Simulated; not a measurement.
# LuTl3, PBEsol: a self-consistent calculation at fixed positions

Program: an electronic-structure code (development build), plane waves with its own PAW datasets. The cell is disordered. It was generated, and needn't be a real material.

## Input

Lengths are in Å, energies in eV and positions fractional. Keys for the starting density, mixing and convergence are left out.

```yaml
crystal:
  lattice:
    - [4.621511, 0.305171, -0.53013]
    - [-0.208333, 5.80768, 0.770834]
    - [-0.002389, 1.0353, 4.388297]
  atoms:
    - { symbol: Lu, position: [0.346001, 0.870221, 0.972331] }
    - { symbol: Tl, position: [0.988933, 0.332888, 0.192191] }
    - { symbol: Tl, position: [0.8864, 0.768234, 0.483501] }
    - { symbol: Tl, position: [0.411946, 0.445831, 0.682071] }
kpoints:
  mp_grid: { grid: [4, 4, 4], shift: [0.5, 0.5, 0.5] }
magnetization:
  spin_polarized: false
scf:
  occupations: { method: fermi_dirac }
  lower_state_search: "off"
hamiltonian:
  pseudopotentials: { kind: paw }
  xc: pbesol
basis:
  ecutwfc: 420
```

## Result

- Free energy: -48498.1839 eV per cell, -12124.5460 eV per atom (its zero depends on the PAW datasets)
- Energy extrapolated to zero smearing: -48498.1410 eV per cell
- Valence electrons: 64
- k-points at the start of the run: 32
- Spin: not polarised

Electrons near each atom are the smooth valence density's integral over a sphere (radii in Å: Lu 1.40, Tl 1.40). The spheres may overlap, only waves up to 11 Å⁻¹ are summed, and the values aren't ionic charges.

| Atom | Electrons |
|---|---|
| Lu 1 | 22.72 |
| Tl 2 | 11.29 |
| Tl 3 | 11.43 |
| Tl 4 | 11.42 |

Long-wave Fourier components of the smooth valence density, as its integral over the cell times exp(-iG·r), in electrons:

| h k l | d, Å | Re | Im |
|---|---|---|---|
| 0 1 0 | 5.472 | 0.95 | 13.6 |
| 1 0 0 | 4.634 | -2.97 | -15.1 |
| 0 0 1 | 4.189 | 10.0 | 2.27 |
| 0 1 1 | 4.114 | 8.16 | 2.43 |
| 1 1 0 | 3.631 | 0.93 | -12.5 |
| 1 -1 0 | 3.448 | -9.01 | 0.09 |
| 1 0 -1 | 3.290 | -17.6 | -2.39 |
| 1 -1 -1 | 3.184 | -31.2 | -2.95 |
| 1 1 1 | 2.979 | -2.65 | -18.6 |
| 1 0 1 | 2.952 | -3.15 | -30.2 |
| 0 1 -1 | 2.867 | 16.6 | 5.02 |
| 0 2 1 | 2.795 | 0.85 | 22.9 |
| 0 2 0 | 2.736 | -5.50 | 26.7 |
| 1 1 -1 | 2.557 | 9.69 | -29.6 |

This state isn't known to be the ground state.
